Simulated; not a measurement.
# Co2Fe4, r2SCAN with spin-orbit coupling: a self-consistent calculation at fixed positions

Program: an electronic-structure code (development build), plane waves with its own PAW datasets. The cell is a known structure type with other elements put in, then strained and with its atoms displaced. It was generated, and needn't be a real material.

## Input

Lengths are in Å, energies in eV and positions fractional. Keys for the starting density, mixing and convergence are left out.

```yaml
crystal:
  lattice:
    - [-0.008694, 4.239971, 4.23662]
    - [4.218035, 0.022733, 4.205193]
    - [4.188419, 4.178927, 0.052349]
  atoms:
    - { symbol: Co, position: [0.920514, 0.999323, 0.007851], spin: 3, spin_axis: [0.70788, 0.70628, 0.00885] }
    - { symbol: Co, position: [0.203952, 0.227652, 0.298263], spin: 3, spin_axis: [0.70788, 0.70628, 0.00885] }
    - { symbol: Fe, position: [0.605816, 0.643987, 0.630087], spin: 4, spin_axis: [0.70788, 0.70628, 0.00885] }
    - { symbol: Fe, position: [0.091979, 0.611809, 0.641016], spin: 4, spin_axis: [0.70788, 0.70628, 0.00885] }
    - { symbol: Fe, position: [0.587319, 0.608695, 0.127159], spin: 4, spin_axis: [0.70788, 0.70628, 0.00885] }
    - { symbol: Fe, position: [0.62364, 0.096383, 0.624655], spin: 4, spin_axis: [0.70788, 0.70628, 0.00885] }
kpoints:
  mp_grid: { grid: [4, 4, 4], shift: [0.5, 0.5, 0.0] }
magnetization:
  noncollinear: true
  spin_orbit: true
scf:
  occupations: { method: fermi_dirac }
hamiltonian:
  pseudopotentials: { kind: paw_fr }
  xc: r2scan
basis:
  ecutwfc: 500
```

## Result

- Free energy: -28187.7212 eV per cell, -4697.9535 eV per atom (its zero depends on the PAW datasets)
- Energy extrapolated to zero smearing: -28187.6135 eV per cell
- Valence electrons: 98
- k-points at the start of the run: 64
- Spin: spinor wavefunctions
- Total spin moment of the cell: about (12.2, 12.2, 0.1) μB

Electrons near each atom are the smooth valence density's integral over a sphere (radii in Å: Co 1.39, Fe 1.40). The spheres may overlap, only waves up to 11 Å⁻¹ are summed, and the values aren't ionic charges. The spin moments are the program's own, under a smooth weight round each atom that overlaps its neighbours', so an atom can show some of a neighbour's spin and they needn't add up to the total.

| Atom | Electrons | Spin moment (x, y, z), μB |
|---|---|---|
| Co 1 | 15.70 | 1.48, 1.48, 0.02 |
| Co 2 | 15.68 | 1.48, 1.47, 0.02 |
| Fe 3 | 14.85 | 2.25, 2.24, 0.03 |
| Fe 4 | 14.80 | 2.24, 2.24, 0.03 |
| Fe 5 | 14.82 | 2.25, 2.24, 0.03 |
| Fe 6 | 14.85 | 2.24, 2.24, 0.03 |

Long-wave Fourier components of the smooth valence density, as its integral over the cell times exp(-iG·r), in electrons:

| h k l | d, Å | Re | Im |
|---|---|---|---|
| 1 0 0 | 4.889 | -3.59 | 10.8 |
| 1 1 1 | 4.875 | -0.02 | -4.49 |
| 0 1 0 | 4.840 | -1.41 | 5.96 |
| 0 0 1 | 4.795 | -7.89 | 5.64 |
| 0 1 1 | 4.207 | -5.68 | 1.57 |
| 1 0 1 | 4.197 | -4.49 | 6.11 |
| 1 1 0 | 4.194 | -2.35 | 0.91 |
| 2 1 1 | 2.997 | 17.7 | 18.2 |
| 1 -1 0 | 2.985 | 23.3 | 12.5 |
| 1 2 1 | 2.978 | 22.8 | 14.2 |
| 1 0 -1 | 2.963 | 21.8 | 9.09 |
| 1 1 2 | 2.958 | 24.1 | 3.16 |
| 0 1 -1 | 2.938 | 23.7 | 3.78 |
| 2 0 1 | 2.551 | 17.5 | 35.5 |

This state isn't known to be the ground state.
